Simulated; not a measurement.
# B2N3Ce3Ni2, PBE +U: a self-consistent calculation at fixed positions

Program: an electronic-structure code (development build), plane waves with its own PAW datasets. The cell is strained, with displaced atoms. It was generated, and needn't be a real material.

## Input

Lengths are in Å, energies in eV and positions fractional. Keys for the starting density, mixing and convergence are left out.

```yaml
crystal:
  lattice:
    - [0.097373, 3.534488, -0.030541]
    - [3.560524, 0.097373, -0.050387]
    - [1.971618, 1.902406, -10.438359]
  atoms:
    - { symbol: B, position: [0.196424, 0.200623, 0.606715] }
    - { symbol: B, position: [0.797285, 0.803718, 0.39641] }
    - { symbol: "N", position: [0.109427, 0.110611, 0.772956] }
    - { symbol: "N", position: [0.877598, 0.888659, 0.232104] }
    - { symbol: Ce, position: [0.375719, 0.369984, 0.252725], spin: 1.0 }
    - { symbol: Ce, position: [0.629804, 0.629382, 0.745483], spin: -1.0 }
    - { symbol: "N", position: [0.496454, 0.502944, 0.999498] }
    - { symbol: Ce, position: [0.003885, 0.003572, 0.000693], spin: 1.0 }
    - { symbol: Ni, position: [0.244463, 0.746341, 0.498539], spin: -2.0 }
    - { symbol: Ni, position: [0.752733, 0.251197, 0.497559], spin: 2.0 }
kpoints:
  mp_grid: { grid: [5, 5, 2], shift: [0.5, 0.5, 0.0] }
magnetization:
  spin_polarized: true
scf:
  occupations: { method: fermi_dirac, width: 0.0291 }
hamiltonian:
  pseudopotentials: { kind: paw }
  xc: pbe
  hubbard:
    projectors: all-electron-ortho-atomic
    sites:
      - { species: Ce, l: f, u_eff: 5.46 }
      - { species: Ni, l: d, u_eff: 1.19 }
basis:
  ecutwfc: 420
```

## Result

- Free energy: -32874.7936 eV per cell, -3287.4794 eV per atom (its zero depends on the PAW datasets)
- Energy extrapolated to zero smearing: -32874.7836 eV per cell
- Valence electrons: 93
- k-points at the start of the run: 26
- Spin: collinear
- Total spin moment of the cell: about 0.9 μB

Electrons near each atom are the smooth valence density's integral over a sphere (radii in Å: B 1.15, N 1.02, Ce 1.40, Ni 1.38). The spheres may overlap, only waves up to 11 Å⁻¹ are summed, and the values aren't ionic charges. The spin moments are the program's own, from other spheres that don't overlap.

| Atom | Electrons | Spin moment, μB |
|---|---|---|
| B 1 | 3.01 | 0.00 |
| B 2 | 3.09 | -0.01 |
| N 3 | 4.94 | 0.01 |
| N 4 | 4.94 | -0.02 |
| Ce 5 | 9.50 | 0.90 |
| Ce 6 | 9.49 | -0.92 |
| N 7 | 4.81 | -0.02 |
| Ce 8 | 9.57 | 0.90 |
| Ni 9 | 18.28 | -0.05 |
| Ni 10 | 18.28 | -0.05 |

Long-wave Fourier components of the smooth valence density, as its integral over the cell times exp(-iG·r), in electrons:

| h k l | d, Å | Re | Im |
|---|---|---|---|
| 0 0 1 | 10.394 | -22.9 | -0.44 |
| 0 0 2 | 5.197 | 21.2 | 0.82 |
| 0 1 1 | 3.521 | 0.74 | -0.27 |
| 1 0 1 | 3.490 | 0.05 | -0.04 |
| 0 1 0 | 3.489 | 0.46 | -0.07 |
| 1 0 0 | 3.471 | 1.34 | 0.18 |
| 0 0 3 | 3.465 | -20.2 | -0.98 |
| 0 1 2 | 3.199 | 1.92 | 0.18 |
| 1 0 2 | 3.166 | 2.93 | -0.34 |
| 0 1 -1 | 3.129 | 3.06 | -0.10 |
| 1 0 -1 | 3.126 | 1.44 | -0.64 |
| 0 1 3 | 2.739 | 2.76 | 0.15 |
| 1 0 3 | 2.712 | 1.84 | -0.26 |
| 1 0 -2 | 2.670 | 2.93 | -0.59 |

This state isn't known to be the ground state. An open f shell has many self-consistent states, and a run often ends in a higher one.
